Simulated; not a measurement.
# Y2SrNiO5, LDA: a self-consistent calculation at fixed positions

Program: an electronic-structure code (development build), plane waves with its own PAW datasets. The cell is a known structure type with other elements put in, then strained and with its atoms displaced. It was generated, and needn't be a real material.

## Input

Lengths are in Å, energies in eV and positions fractional. Keys for the starting density, mixing and convergence are left out.

```yaml
crystal:
  lattice:
    - [0.135029, 5.688638, 0.034076]
    - [3.800612, 0.088113, 0.13724]
    - [1.760884, 2.854846, -5.419566]
  atoms:
    - { symbol: "Y", position: [0.70694, 0.198817, 0.602028] }
    - { symbol: "Y", position: [0.303442, 0.817583, 0.397462] }
    - { symbol: Sr, position: [0.005028, 0.997821, 0.002061] }
    - { symbol: Ni, position: [0.469445, 0.489184, 0.006859] }
    - { symbol: O, position: [0.123923, 0.330032, 0.297925] }
    - { symbol: O, position: [0.58375, 0.349024, 0.29053] }
    - { symbol: O, position: [0.894899, 0.674142, 0.694461] }
    - { symbol: O, position: [0.413753, 0.645506, 0.682747] }
    - { symbol: O, position: [0.499033, 0.002792, 0.012194] }
kpoints:
  mp_grid: { grid: [4, 5, 4], shift: [0.5, 0.5, 0.0] }
magnetization:
  spin_polarized: false
scf:
  occupations: { method: fermi_dirac }
  lower_state_search: "off"
hamiltonian:
  pseudopotentials: { kind: paw }
  xc: lda
basis:
  ecutwfc: 420
```

## Result

- Free energy: -19496.6338 eV per cell, -2166.2926 eV per atom (its zero depends on the PAW datasets)
- Energy extrapolated to zero smearing: -19496.5681 eV per cell
- Valence electrons: 80
- k-points at the start of the run: 40
- Spin: not polarised

Electrons near each atom are the smooth valence density's integral over a sphere (radii in Å: Y 1.40, Sr 1.40, Ni 1.38, O 0.95). The spheres may overlap, only waves up to 11 Å⁻¹ are summed, and the values aren't ionic charges.

| Atom | Electrons |
|---|---|
| Y 1 | 9.09 |
| Y 2 | 9.32 |
| Sr 3 | 7.98 |
| Ni 4 | 18.23 |
| O 5 | 5.67 |
| O 6 | 5.63 |
| O 7 | 5.63 |
| O 8 | 5.66 |
| O 9 | 5.77 |

Long-wave Fourier components of the smooth valence density, as its integral over the cell times exp(-iG·r), in electrons:

| h k l | d, Å | Re | Im |
|---|---|---|---|
| 0 0 1 | 5.494 | 8.58 | -1.66 |
| 1 0 0 | 5.068 | -20.2 | -3.74 |
| 1 0 1 | 5.029 | -20.7 | -0.97 |
| 0 1 0 | 3.666 | -10.1 | -1.23 |
| 0 1 1 | 3.504 | -13.1 | -1.66 |
| 1 1 1 | 3.223 | 2.58 | 4.27 |
| 1 0 -1 | 3.092 | -2.47 | -4.11 |
| 1 -1 0 | 3.088 | 5.80 | 1.06 |
| 1 0 2 | 3.066 | -2.97 | -0.79 |
| 1 1 0 | 2.866 | 20.6 | 3.49 |
| 2 0 1 | 2.842 | 13.8 | 3.12 |
| 1 -1 1 | 2.757 | 19.1 | 0.46 |
| 0 0 2 | 2.747 | 10.7 | -3.27 |
| 0 1 -1 | 2.736 | 4.03 | -1.48 |

This state isn't known to be the ground state.
